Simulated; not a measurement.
# RbO2Yb, PBE +U with spin-orbit coupling: a self-consistent calculation at fixed positions

Program: an electronic-structure code (development build), plane waves with its own PAW datasets. The cell is a known structure type with other elements put in, then strained and with its atoms displaced. It was generated, and needn't be a real material.

## Input

Lengths are in Å, energies in eV and positions fractional. Keys for the starting density, mixing and convergence are left out.

```yaml
crystal:
  lattice:
    - [3.324746, 0.003217, -0.004096]
    - [-1.659587, 2.87124, 0.000323]
    - [-1.669056, 0.952307, 6.224123]
  atoms:
    - { symbol: Rb, position: [0.976354, 0.950926, 0.990165] }
    - { symbol: O, position: [0.239462, 0.777992, 0.666469] }
    - { symbol: O, position: [0.779057, 0.195164, 0.309886] }
    - { symbol: Yb, position: [0.444817, 0.498257, 0.471907], spin: 1, spin_axis: [1.0, 0.00097, -0.00123] }
kpoints:
  mp_grid: { grid: [6, 6, 3], shift: [0.5, 0.0, 0.0] }
magnetization:
  noncollinear: true
  spin_orbit: true
scf:
  occupations: { method: gaussian, width: 0.0593 }
hamiltonian:
  pseudopotentials: { kind: paw_fr }
  xc: pbe
  hubbard:
    projectors: all-electron-ortho-atomic
    sites: [{ species: Yb, l: f, u_eff: 4.83 }]
basis:
  ecutwfc: 420
```

## Result

- Free energy: -18217.3784 eV per cell, -4554.3446 eV per atom (its zero depends on the PAW datasets)
- Energy extrapolated to zero smearing: -18217.3784 eV per cell
- Valence electrons: 45
- k-points at the start of the run: 108
- Spin: spinor wavefunctions
- Total spin moment of the cell: about (0.0, 0.0, -0.1) μB

Electrons near each atom are the smooth valence density's integral over a sphere (radii in Å: Rb 1.40, O 0.95, Yb 1.40). The spheres may overlap, only waves up to 11 Å⁻¹ are summed, and the values aren't ionic charges. The spin moments are the program's own, under a smooth weight round each atom that overlaps its neighbours', so an atom can show some of a neighbour's spin and they needn't add up to the total.

| Atom | Electrons | Spin moment (x, y, z), μB |
|---|---|---|
| Rb 1 | 7.58 | 0.00, 0.00, 0.00 |
| O 2 | 5.71 | 0.00, 0.00, -0.01 |
| O 3 | 5.79 | 0.00, 0.00, -0.01 |
| Yb 4 | 22.42 | -0.01, 0.01, -0.08 |

Eigenvalues of the Hubbard occupation matrices (spin and orbital together):

- Yb 4 4f: 0.04 1.00 1.00 1.00 1.00 1.00 1.00 1.00 1.00 1.00 1.00 1.00 1.00 1.00

Long-wave Fourier components of the smooth valence density, as its integral over the cell times exp(-iG·r), in electrons:

| h k l | d, Å | Re | Im |
|---|---|---|---|
| 0 0 1 | 6.223 | -18.9 | -3.65 |
| 0 0 2 | 3.111 | 14.2 | 5.43 |
| 1 0 0 | 2.845 | -9.86 | -4.83 |
| 1 -1 -1 | 2.842 | -11.2 | -3.48 |
| 0 1 0 | 2.840 | -9.75 | 1.19 |
| 1 0 -1 | 2.754 | 10.8 | 4.02 |
| 1 -1 0 | 2.747 | 10.3 | 5.63 |
| 0 1 1 | 2.745 | 10.2 | 2.86 |
| 1 -1 -2 | 2.450 | 23.6 | -3.07 |
| 1 0 1 | 2.448 | 21.8 | 7.80 |
| 0 1 -1 | 2.448 | 22.9 | -1.52 |
| 1 0 -2 | 2.283 | -5.86 | -0.89 |
| 1 -1 1 | 2.276 | -3.76 | -7.16 |
| 0 1 2 | 2.276 | -5.94 | -2.67 |

This state isn't known to be the ground state.
